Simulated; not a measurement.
# Pd2Cl2FeKF3, r2SCAN +U: a self-consistent calculation at fixed positions

Program: an electronic-structure code (development build), plane waves with its own PAW datasets. The cell is a stack of two films. It was generated, and needn't be a real material.

## Input

Lengths are in Å, energies in eV and positions fractional. Keys for the starting density, mixing and convergence are left out.

```yaml
crystal:
  lattice:
    - [4.785601, 0.073224, -0.034092]
    - [0.061124, 3.885167, -0.02871]
    - [-0.060408, -0.060942, 8.32618]
  atoms:
    - { symbol: Pd, position: [0.374281, 0.408093, 0.12153], spin: 1.0 }
    - { symbol: Pd, position: [0.874704, 0.905707, 0.363625], spin: -1.0 }
    - { symbol: Cl, position: [0.867544, 0.388053, 0.122453] }
    - { symbol: Cl, position: [0.365694, 0.900105, 0.363992] }
    - { symbol: Fe, position: [0.081278, 0.617543, 0.864768], spin: 4.0 }
    - { symbol: K, position: [0.578463, 0.115144, 0.629682] }
    - { symbol: F, position: [0.071901, 0.119836, 0.855453] }
    - { symbol: F, position: [0.066498, 0.5992, 0.637472] }
    - { symbol: F, position: [0.587779, 0.625352, 0.856854] }
kpoints:
  mp_grid: { grid: [4, 5, 2], shift: [0.0, 0.5, 0.0] }
magnetization:
  spin_polarized: true
scf:
  occupations: { method: fermi_dirac }
hamiltonian:
  pseudopotentials: { kind: paw }
  xc: r2scan
  hubbard:
    projectors: all-electron-ortho-atomic
    sites: [{ species: Fe, l: d, u_eff: 6.06 }]
basis:
  ecutwfc: 500
```

## Result

- Free energy: -24597.6348 eV per cell, -2733.0705 eV per atom (its zero depends on the PAW datasets)
- Energy extrapolated to zero smearing: -24597.5821 eV per cell
- Valence electrons: 96
- k-points at the start of the run: 22
- Spin: collinear
- Total spin moment of the cell: about 4.1 μB

Electrons near each atom are the smooth valence density's integral over a sphere (radii in Å: Pd 1.40, Cl 1.28, Fe 1.40, K 1.40, F 0.96). The spheres may overlap, only waves up to 11 Å⁻¹ are summed, and the values aren't ionic charges. The spin moments are the program's own, from other spheres that don't overlap.

| Atom | Electrons | Spin moment, μB |
|---|---|---|
| Pd 1 | 17.10 | 0.45 |
| Pd 2 | 17.10 | -0.40 |
| Cl 3 | 6.33 | 0.03 |
| Cl 4 | 6.35 | -0.01 |
| Fe 5 | 15.50 | 3.38 |
| K 6 | 7.93 | 0.00 |
| F 7 | 6.80 | 0.06 |
| F 8 | 6.74 | 0.02 |
| F 9 | 6.69 | 0.03 |

Eigenvalues of the Hubbard occupation matrices (spin up; spin down):

- Fe 5 3d: 0.99 0.99 0.99 1.00 1.00; 0.02 0.04 0.04 0.10 0.97

Long-wave Fourier components of the smooth valence density, as its integral over the cell times exp(-iG·r), in electrons:

| h k l | d, Å | Re | Im |
|---|---|---|---|
| 0 0 1 | 8.325 | 9.89 | -0.49 |
| 1 0 0 | 4.784 | 12.0 | -5.48 |
| 1 0 -1 | 4.173 | -6.00 | -21.5 |
| 0 0 2 | 4.162 | -7.87 | 12.2 |
| 1 0 1 | 4.123 | 2.83 | -4.52 |
| 0 1 0 | 3.884 | -9.51 | 8.15 |
| 0 1 -1 | 3.539 | -19.7 | 0.62 |
| 0 1 1 | 3.500 | -30.6 | -15.6 |
| 1 0 -2 | 3.162 | 3.20 | -22.0 |
| 1 0 2 | 3.119 | -9.44 | 21.2 |
| 1 1 0 | 3.062 | -0.83 | 25.9 |
| 1 -1 0 | 2.970 | 5.28 | 1.75 |
| 1 1 -1 | 2.893 | -1.71 | 1.17 |
| 0 1 -2 | 2.860 | 23.1 | -19.2 |

This state isn't known to be the ground state.
